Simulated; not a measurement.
# Fe4C4O12, PBE +U: a self-consistent calculation at fixed positions

Program: an electronic-structure code (development build), plane waves with its own PAW datasets. The cell matches entry 9015604 of the Crystallography Open Database, at 1.044 times its volume per atom.

## Input

Lengths are in Å, energies in eV and positions fractional. Keys for the starting density, mixing and convergence are left out.

```yaml
crystal:
  lattice:
    - [0.0, 2.64867261, 9.0609847]
    - [4.58762722, 0.0, 0.0]
    - [0.0, -2.64867261, 4.53049235]
  atoms:
    - { symbol: Fe, position: [0.0, 0.0, 0.0], spin: 4.0 }
    - { symbol: Fe, position: [0.5, 0.5, 0.0], spin: 4.0 }
    - { symbol: Fe, position: [0.0, 0.5, 0.5], spin: -4.0 }
    - { symbol: Fe, position: [0.5, 0.0, 0.5], spin: -4.0 }
    - { symbol: C, position: [0.25, 0.0, 0.25] }
    - { symbol: C, position: [0.75, 0.5, 0.25] }
    - { symbol: C, position: [0.25, 0.5, 0.75] }
    - { symbol: C, position: [0.75, 0.0, 0.75] }
    - { symbol: O, position: [0.25, 0.28, 0.25] }
    - { symbol: O, position: [0.75, 0.78, 0.25] }
    - { symbol: O, position: [0.39, 0.86, 0.97] }
    - { symbol: O, position: [0.89, 0.36, 0.97] }
    - { symbol: O, position: [0.11, 0.86, 0.53] }
    - { symbol: O, position: [0.61, 0.36, 0.53] }
    - { symbol: O, position: [0.25, 0.22, 0.75] }
    - { symbol: O, position: [0.75, 0.72, 0.75] }
    - { symbol: O, position: [0.11, 0.64, 0.03] }
    - { symbol: O, position: [0.61, 0.14, 0.03] }
    - { symbol: O, position: [0.39, 0.64, 0.47] }
    - { symbol: O, position: [0.89, 0.14, 0.47] }
kpoints:
  mp_grid: { grid: [3, 4, 5], shift: [0.0, 0.5, 0.5] }
magnetization:
  spin_polarized: true
scf:
  occupations: { method: fermi_dirac }
hamiltonian:
  pseudopotentials: { kind: paw }
  xc: pbe
  hubbard: { projectors: atomic, sites: [{ species: Fe, l: d, u_eff: 4.17 }] }
basis:
  ecutwfc: 420
```

## Result

- Free energy: -25721.3542 eV per cell, -1286.0677 eV per atom (its zero depends on the PAW datasets)
- Energy extrapolated to zero smearing: -25721.3542 eV per cell
- Valence electrons: 152
- k-points at the start of the run: 30 (the crystal's symmetry wasn't imposed)
- Spin: collinear
- Total spin moment of the cell: about 0.0 μB

Electrons near each atom are the smooth valence density's integral over a sphere (radii in Å: Fe 1.40, C 1.06, O 0.95). The spheres may overlap, only waves up to 11 Å⁻¹ are summed, and the values aren't ionic charges. The spin moments are the program's own, from other spheres that don't overlap.

| Atom | Electrons | Spin moment, μB |
|---|---|---|
| Fe 1 | 15.96 | 3.33 |
| Fe 2 | 15.97 | 3.33 |
| Fe 3 | 15.96 | -3.33 |
| Fe 4 | 15.97 | -3.33 |
| C 5 | 6.01 | 0.00 |
| C 6 | 6.01 | 0.00 |
| C 7 | 6.01 | 0.00 |
| C 8 | 6.01 | 0.00 |
| O 9 | 6.06 | 0.00 |
| O 10 | 6.06 | 0.00 |
| O 11 | 6.06 | 0.00 |
| O 12 | 6.05 | 0.00 |
| O 13 | 6.05 | 0.00 |
| O 14 | 6.06 | 0.00 |
| O 15 | 6.06 | 0.00 |
| O 16 | 6.06 | 0.00 |
| O 17 | 6.05 | 0.00 |
| O 18 | 6.06 | 0.00 |
| O 19 | 6.06 | 0.00 |
| O 20 | 6.05 | 0.00 |

Long-wave Fourier components of the smooth valence density, as its integral over the cell times exp(-iG·r), in electrons:

| h k l | d, Å | Re | Im |
|---|---|---|---|
| 1 0 0 | 6.860 | 0.02 | 0.00 |
| 2 0 0 | 3.430 | 27.3 | 0.00 |
| 1 1 1 | 3.430 | 27.2 | 0.00 |
| 1 -1 1 | 3.430 | 27.2 | 0.00 |
| 2 1 1 | 3.224 | -0.03 | 0.00 |
| 2 -1 1 | 3.224 | -0.03 | 0.00 |
| 0 1 1 | 2.933 | -0.04 | 0.00 |
| 0 1 -1 | 2.933 | -0.04 | 0.00 |
| 2 1 0 | 2.747 | -0.11 | 0.00 |
| 2 -1 0 | 2.747 | 0.11 | 0.00 |
| 2 0 2 | 2.582 | 58.2 | 0.00 |
| 3 1 1 | 2.582 | 58.3 | 0.00 |
| 3 -1 1 | 2.582 | 58.3 | 0.00 |
| 3 0 2 | 2.572 | -0.13 | 0.00 |

This state isn't known to be the ground state.
